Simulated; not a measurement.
# Ta, r2SCAN0: a self-consistent calculation at fixed positions

Program: an electronic-structure code (development build), plane waves with its own PAW datasets. The system is an isolated atom, molecule or cluster in a periodic box.

## Input

Lengths are in Å, energies in eV and positions fractional. Keys for the starting density, mixing and convergence are left out.

```yaml
crystal:
  lattice:
    - [7.973402, 0.0, 0.0]
    - [0.0, 7.973402, 0.0]
    - [0.0, 0.0, 7.973402]
  atoms:
    - { symbol: Ta, position: [0.5, 0.5, 0.5], spin: 3.0 }
kpoints:
  mp_grid: { grid: [1, 1, 1], shift: [0, 0, 0] }
magnetization:
  spin_polarized: true
scf:
  occupations: { method: fermi_dirac }
hamiltonian:
  pseudopotentials: { kind: paw }
  xc: r2scan0
basis:
  ecutwfc: 500
```

## Result

- Free energy: -9932.6853 eV per cell, -9932.6853 eV per atom (its zero depends on the PAW datasets)
- Energy extrapolated to zero smearing: -9932.6853 eV per cell
- Valence electrons: 13
- k-points at the start of the run: 1
- Spin: collinear
- Total spin moment of the cell: about 3.0 μB

Electrons near each atom are the smooth valence density's integral over a sphere (radii in Å: Ta 1.40). The spheres may overlap, only waves up to 11 Å⁻¹ are summed, and the values aren't ionic charges. The spin moments are the program's own, from other spheres that don't overlap.

| Atom | Electrons | Spin moment, μB |
|---|---|---|
| Ta 1 | 10.73 | 3.02 |

Long-wave Fourier components of the smooth valence density, as its integral over the cell times exp(-iG·r), in electrons:

| h k l | d, Å | Re | Im |
|---|---|---|---|
| 0 0 1 | 7.973 | -11.5 | 0.00 |
| 0 1 0 | 7.973 | -11.5 | 0.00 |
| 1 0 0 | 7.973 | -11.5 | 0.00 |
| 0 1 1 | 5.638 | 10.3 | 0.00 |
| 0 1 -1 | 5.638 | 10.3 | 0.00 |
| 1 0 1 | 5.638 | 10.3 | 0.00 |
| 1 0 -1 | 5.638 | 10.3 | 0.00 |
| 1 1 0 | 5.638 | 10.3 | 0.00 |
| 1 -1 0 | 5.638 | 10.3 | 0.00 |
| 1 1 1 | 4.603 | -9.25 | 0.00 |
| 1 1 -1 | 4.603 | -9.25 | 0.00 |
| 1 -1 1 | 4.603 | -9.30 | 0.00 |
| 1 -1 -1 | 4.603 | -9.25 | 0.00 |
| 0 0 2 | 3.987 | 8.49 | 0.00 |

This state isn't known to be the ground state.
